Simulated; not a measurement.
# KAs, PBE: a self-consistent calculation at fixed positions

Program: an electronic-structure code (development build), plane waves with its own PAW datasets. The cell is a known structure type with other elements put in, at an estimated volume. It was generated, and needn't be a real material.

## Input

Lengths are in Å, energies in eV and positions fractional. Keys for the starting density, mixing and convergence are left out.

```yaml
crystal:
  lattice:
    - [0.0, 3.063754, 3.063754]
    - [3.063754, 0.0, 3.063754]
    - [3.063754, 3.063754, 0.0]
  atoms:
    - { symbol: K, position: [0.0, 0.0, 0.0] }
    - { symbol: As, position: [0.5, 0.5, 0.5] }
kpoints:
  mp_grid: { grid: [5, 5, 5], shift: [0.0, 0.0, 0.0] }
magnetization:
  spin_polarized: false
scf:
  occupations: { method: gaussian, width: 0.0297 }
  lower_state_search: "off"
hamiltonian:
  pseudopotentials: { kind: paw }
  xc: pbe
basis:
  ecutwfc: 420
```

## Result

- Free energy: -6392.5341 eV per cell, -3196.2670 eV per atom (its zero depends on the PAW datasets)
- Energy extrapolated to zero smearing: -6392.5324 eV per cell
- Valence electrons: 24
- k-points at the start of the run: 10
- Spin: not polarised

Electrons near each atom are the smooth valence density's integral over a sphere (radii in Å: K 1.40, As 1.40). The spheres may overlap, only waves up to 11 Å⁻¹ are summed, and the values aren't ionic charges.

| Atom | Electrons |
|---|---|
| K 1 | 7.94 |
| As 2 | 13.75 |

Long-wave Fourier components of the smooth valence density, as its integral over the cell times exp(-iG·r), in electrons:

| h k l | d, Å | Re | Im |
|---|---|---|---|
| 1 1 1 | 3.538 | -5.28 | 0.00 |
| 0 0 1 | 3.538 | -5.28 | 0.00 |
| 0 1 0 | 3.538 | -5.28 | 0.00 |
| 1 0 0 | 3.538 | -5.28 | 0.00 |
| 0 1 1 | 3.064 | 15.3 | 0.00 |
| 1 0 1 | 3.064 | 15.3 | 0.00 |
| 1 1 0 | 3.064 | 15.3 | 0.00 |
| 1 2 1 | 2.166 | 11.1 | 0.00 |
| 2 1 1 | 2.166 | 11.1 | 0.00 |
| 0 1 -1 | 2.166 | 11.1 | 0.00 |
| 1 0 -1 | 2.166 | 11.1 | 0.00 |
| 1 1 2 | 2.166 | 11.1 | 0.00 |
| 1 -1 0 | 2.166 | 11.1 | 0.00 |
| 1 2 2 | 1.847 | -4.06 | 0.00 |

This state isn't known to be the ground state.
